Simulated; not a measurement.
# Cu2FeSnS4, r2SCAN: a self-consistent calculation at fixed positions

Program: an electronic-structure code (development build), plane waves with its own PAW datasets. The cell is strained, with displaced atoms. It was generated, and needn't be a real material.

## Input

Lengths are in Å, energies in eV and positions fractional. Keys for the starting density, mixing and convergence are left out.

```yaml
crystal:
  lattice:
    - [-0.007192, 5.51442, -0.162927]
    - [5.194786, -0.007192, 0.076806]
    - [2.51821, 2.913955, -5.141756]
  atoms:
    - { symbol: Cu, position: [0.747924, 0.244406, 0.496971] }
    - { symbol: Cu, position: [0.249103, 0.756963, 0.500218] }
    - { symbol: Fe, position: [0.003864, 0.003394, 0.003] }
    - { symbol: Sn, position: [0.494688, 0.498082, 0.008288] }
    - { symbol: S, position: [0.626524, 0.623271, 0.261179] }
    - { symbol: S, position: [0.377172, 0.885463, 0.742978] }
    - { symbol: S, position: [0.115672, 0.113572, 0.258088] }
    - { symbol: S, position: [0.878871, 0.367036, 0.740155] }
kpoints:
  mp_grid: { grid: [4, 4, 4], shift: [0.5, 0.5, 0.5] }
magnetization:
  spin_polarized: true
scf:
  occupations: { method: fermi_dirac }
hamiltonian:
  pseudopotentials: { kind: paw }
  xc: r2scan
basis:
  ecutwfc: 500
```

## Result

- Free energy: -27413.4858 eV per cell, -3426.6857 eV per atom (its zero depends on the PAW datasets)
- Energy extrapolated to zero smearing: -27413.4783 eV per cell
- Valence electrons: 92
- k-points at the start of the run: 32
- Spin: collinear
- Total spin moment of the cell: about 4.0 μB

Electrons near each atom are the smooth valence density's integral over a sphere (radii in Å: Cu 1.40, Fe 1.40, Sn 1.40, S 1.32). The spheres may overlap, only waves up to 11 Å⁻¹ are summed, and the values aren't ionic charges. The spin moments are the program's own, from other spheres that don't overlap.

| Atom | Electrons | Spin moment, μB |
|---|---|---|
| Cu 1 | 19.00 | 0.09 |
| Cu 2 | 18.87 | 0.08 |
| Fe 3 | 15.68 | 3.11 |
| Sn 4 | 12.59 | 0.00 |
| S 5 | 5.62 | 0.06 |
| S 6 | 5.64 | 0.07 |
| S 7 | 5.69 | 0.06 |
| S 8 | 5.59 | 0.06 |

Long-wave Fourier components of the smooth valence density, as the integral over the cell of the density times exp(-iG·r), in electrons:

| h k l | d, Å | Re | Im |
|---|---|---|---|
| 0 0 1 | 5.090 | -10.3 | -1.12 |
| 1 0 1 | 4.972 | 3.57 | -0.69 |
| 1 0 0 | 4.724 | 3.02 | -0.51 |
| 0 1 0 | 4.682 | 4.77 | -0.58 |
| 0 1 1 | 4.572 | 1.90 | 0.04 |
| 1 -1 0 | 3.780 | -9.63 | -0.33 |
| 1 1 1 | 3.776 | -9.64 | -1.17 |
| 1 -1 1 | 3.131 | 49.5 | -11.2 |
| 1 1 2 | 3.062 | 48.9 | 10.2 |
| 1 1 0 | 3.003 | 48.8 | -10.6 |
| 1 0 2 | 2.971 | 2.41 | -0.38 |
| 1 -1 -1 | 2.947 | 48.2 | 11.1 |
| 0 1 -1 | 2.880 | 2.20 | -0.60 |
| 1 0 -1 | 2.813 | 3.01 | -0.69 |

This state isn't known to be the ground state.
